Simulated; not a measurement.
# Cs2Gd2Hg2Se6, PBE: a self-consistent calculation at fixed positions

Program: an electronic-structure code (development build), plane waves with its own PAW datasets. The cell matches entry 4313801 of the Crystallography Open Database, at 1.009 times its volume per atom.

## Input

Lengths are in Å, energies in eV and positions fractional. Keys for the starting density, mixing and convergence are left out.

```yaml
crystal:
  lattice:
    - [4.28966, 0.0, 0.0]
    - [2.14483, -7.963301, 0.0]
    - [0.0, 0.0, -11.148722]
  atoms:
    - { symbol: Cs, position: [0.74345, 0.5131, 0.75] }
    - { symbol: Cs, position: [0.25655, 0.4869, 0.25] }
    - { symbol: Gd, position: [0.0, 0.0, 0.0] }
    - { symbol: Gd, position: [0.0, 0.0, 0.5] }
    - { symbol: Hg, position: [0.45395, 0.0921, 0.75] }
    - { symbol: Hg, position: [0.54605, 0.9079, 0.25] }
    - { symbol: Se, position: [0.37718, 0.24564, 0.95603] }
    - { symbol: Se, position: [0.62282, 0.75436, 0.45603] }
    - { symbol: Se, position: [0.62282, 0.75436, 0.04397] }
    - { symbol: Se, position: [0.37718, 0.24564, 0.54397] }
    - { symbol: Se, position: [0.06076, 0.87848, 0.75] }
    - { symbol: Se, position: [0.93924, 0.12152, 0.25] }
kpoints:
  mp_grid: { grid: [4, 3, 2], shift: [0.0, 0.0, 0.5] }
magnetization:
  spin_polarized: false
scf:
  occupations: { method: fermi_dirac }
  lower_state_search: "off"
hamiltonian:
  pseudopotentials: { kind: paw }
  xc: pbe
basis:
  ecutwfc: 420
```

## Result

- Free energy: -90447.6884 eV per cell, -7537.3074 eV per atom (its zero depends on the PAW datasets)
- Energy extrapolated to zero smearing: -90446.8346 eV per cell
- Valence electrons: 190
- k-points at the start of the run: 7
- Spin: not polarised

Electrons near each atom are the smooth valence density's integral over a sphere (radii in Å: Cs 1.40, Gd 1.40, Hg 1.40, Se 1.40). The spheres may overlap, only waves up to 11 Å⁻¹ are summed, and the values aren't ionic charges.

| Atom | Electrons |
|---|---|
| Cs 1 | 6.71 |
| Cs 2 | 6.71 |
| Gd 3 | 15.75 |
| Gd 4 | 15.75 |
| Hg 5 | 18.64 |
| Hg 6 | 18.64 |
| Se 7 | 15.02 |
| Se 8 | 15.02 |
| Se 9 | 15.02 |
| Se 10 | 15.02 |
| Se 11 | 15.03 |
| Se 12 | 15.03 |

Long-wave Fourier components of the smooth valence density, as its integral over the cell times exp(-iG·r), in electrons:

| h k l | d, Å | Re | Im |
|---|---|---|---|
| 0 1 0 | 7.963 | 72.1 | 0.00 |
| 0 1 1 | 6.480 | 14.1 | 0.00 |
| 0 1 -1 | 6.480 | -14.1 | 0.00 |
| 0 0 2 | 5.574 | 3.01 | 0.00 |
| 0 1 2 | 4.567 | -6.84 | 0.00 |
| 0 1 -2 | 4.567 | -6.84 | 0.00 |
| 1 0 0 | 4.142 | -16.8 | 0.00 |
| 1 1 0 | 4.142 | -16.8 | 0.00 |
| 0 2 0 | 3.982 | -2.96 | 0.00 |
| 1 0 1 | 3.883 | 18.4 | 0.00 |
| 1 0 -1 | 3.883 | -18.4 | 0.00 |
| 1 1 1 | 3.883 | -18.4 | 0.00 |
| 1 1 -1 | 3.883 | 18.4 | 0.00 |
| 0 2 1 | 3.750 | 3.97 | 0.00 |

This state isn't known to be the ground state.
